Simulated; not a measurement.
# LuAu2, a composed functional: a self-consistent calculation at fixed positions

Program: an electronic-structure code (development build), plane waves with its own PAW datasets. The cell is a known structure type with other elements put in, at an estimated volume. It was generated, and needn't be a real material.

## Input

Lengths are in Å, energies in eV and positions fractional. Keys for the starting density, mixing and convergence are left out.

```yaml
crystal:
  lattice:
    - [2.345572, 4.062645, 0.0]
    - [-2.345572, 4.062645, 0.0]
    - [0.0, 0.0, 3.252863]
  atoms:
    - { symbol: Lu, position: [0.0, 0.0, 0.0] }
    - { symbol: Au, position: [0.3333, 0.3334, 0.5] }
    - { symbol: Au, position: [0.6666, 0.6667, 0.5] }
kpoints:
  mp_grid: { grid: [5, 5, 6], shift: [0.0, 0.0, 0.5] }
magnetization:
  spin_polarized: false
scf:
  occupations: { method: fermi_dirac }
  lower_state_search: "off"
hamiltonian:
  pseudopotentials: { kind: paw }
  xc: { exchange: r2scan, correlation: pbesol }
basis:
  ecutwfc: 500
```

## Result

- Free energy: -41112.5418 eV per cell, -13704.1806 eV per atom (its zero depends on the PAW datasets)
- Energy extrapolated to zero smearing: -41112.5148 eV per cell
- Valence electrons: 63
- k-points at the start of the run: 27
- Spin: not polarised

Electrons near each atom are the smooth valence density's integral over a sphere (radii in Å: Lu 1.40, Au 1.40). The spheres may overlap, only waves up to 11 Å⁻¹ are summed, and the values aren't ionic charges.

| Atom | Electrons |
|---|---|
| Lu 1 | 22.77 |
| Au 2 | 17.99 |
| Au 3 | 17.99 |

Long-wave Fourier components of the smooth valence density, as the integral over the cell of the density times exp(-iG·r), in electrons:

| h k l | d, Å | Re | Im |
|---|---|---|---|
| 0 1 0 | 4.063 | 5.33 | 0.00 |
| 1 0 0 | 4.063 | 5.33 | 0.00 |
| 1 1 0 | 4.063 | 5.34 | 0.00 |
| 0 0 1 | 3.253 | -7.28 | 0.00 |
| 0 1 1 | 2.539 | 25.3 | 0.00 |
| 0 1 -1 | 2.539 | 25.3 | 0.00 |
| 1 0 1 | 2.539 | 25.3 | 0.00 |
| 1 0 -1 | 2.539 | 25.3 | 0.00 |
| 1 1 1 | 2.539 | 25.3 | 0.00 |
| 1 1 -1 | 2.539 | 25.3 | 0.00 |
| 1 -1 0 | 2.346 | 32.4 | 0.01 |
| 1 2 0 | 2.346 | 32.4 | -0.01 |
| 2 1 0 | 2.346 | 32.4 | 0.01 |
| 0 2 0 | 2.031 | 5.47 | 0.00 |

This state isn't known to be the ground state.
